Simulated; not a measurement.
# O4Fe2Cd2Sb2, LDA: a self-consistent calculation at fixed positions

Program: an electronic-structure code (development build), plane waves with its own PAW datasets. The cell is a known structure type with other elements put in, then strained and with its atoms displaced. It was generated, and needn't be a real material.

## Input

Lengths are in Å, energies in eV and positions fractional. Keys for the starting density, mixing and convergence are left out.

```yaml
crystal:
  lattice:
    - [7.157513, -0.007383, 0.097638]
    - [-0.004028, 3.904004, 0.047959]
    - [-1.065986, 0.069961, 5.685728]
  atoms:
    - { symbol: O, position: [0.87014, 0.283012, 0.53346] }
    - { symbol: O, position: [0.123755, 0.723637, 0.505153] }
    - { symbol: O, position: [0.43883, 0.178682, 0.583617] }
    - { symbol: O, position: [0.629855, 0.766128, 0.471753] }
    - { symbol: Fe, position: [0.81428, 0.741172, 0.043907] }
    - { symbol: Fe, position: [0.174353, 0.252397, 0.946981] }
    - { symbol: Cd, position: [0.928274, 0.756759, 0.678344] }
    - { symbol: Cd, position: [0.037522, 0.243424, 0.284775] }
    - { symbol: Sb, position: [0.552115, 0.245362, 0.26253] }
    - { symbol: Sb, position: [0.412865, 0.739461, 0.659098] }
kpoints:
  mp_grid: { grid: [3, 5, 3], shift: [0.5, 0.5, 0.0] }
magnetization:
  spin_polarized: true
  magnetic_field: 116.42
scf:
  occupations: { method: fermi_dirac }
hamiltonian:
  pseudopotentials: { kind: paw }
  xc: lda
basis:
  ecutwfc: 420
```

## Result

- Free energy: -39956.3391 eV per cell, -3995.6339 eV per atom (its zero depends on the PAW datasets)
- Energy extrapolated to zero smearing: -39956.1837 eV per cell
- Valence electrons: 126
- k-points at the start of the run: 23
- Spin: collinear
- Total spin moment of the cell: about 5.7 μB

Electrons near each atom are the smooth valence density's integral over a sphere (radii in Å: O 0.95, Fe 1.40, Cd 1.40, Sb 1.40). The spheres may overlap, only waves up to 11 Å⁻¹ are summed, and the values aren't ionic charges. The spin moments are the program's own, from other spheres that don't overlap.

| Atom | Electrons | Spin moment, μB |
|---|---|---|
| O 1 | 5.63 | 0.01 |
| O 2 | 5.71 | 0.01 |
| O 3 | 5.85 | 0.00 |
| O 4 | 5.64 | -0.01 |
| Fe 5 | 15.19 | 2.81 |
| Fe 6 | 15.19 | 2.74 |
| Cd 7 | 19.47 | 0.02 |
| Cd 8 | 19.08 | 0.01 |
| Sb 9 | 12.98 | -0.03 |
| Sb 10 | 13.74 | 0.00 |

Long-wave Fourier components of the smooth valence density, as its integral over the cell times exp(-iG·r), in electrons:

| h k l | d, Å | Re | Im |
|---|---|---|---|
| 1 0 0 | 7.053 | 22.1 | 3.74 |
| 0 0 1 | 5.699 | -12.9 | 0.63 |
| 1 0 -1 | 4.857 | 1.01 | -0.87 |
| 1 0 1 | 4.103 | 13.6 | -1.13 |
| 0 1 0 | 3.903 | 0.79 | 0.35 |
| 2 0 0 | 3.526 | 22.0 | 5.06 |
| 1 1 0 | 3.418 | -24.2 | -0.50 |
| 1 -1 0 | 3.412 | 19.4 | -0.48 |
| 2 0 -1 | 3.258 | 0.79 | 0.01 |
| 0 1 1 | 3.257 | -34.5 | -8.22 |
| 0 1 -1 | 3.184 | 31.2 | -8.07 |
| 1 -1 -1 | 3.071 | 15.4 | -0.78 |
| 1 1 -1 | 3.014 | -10.5 | 0.99 |
| 1 1 1 | 2.855 | -26.2 | -1.62 |

This state isn't known to be the ground state.
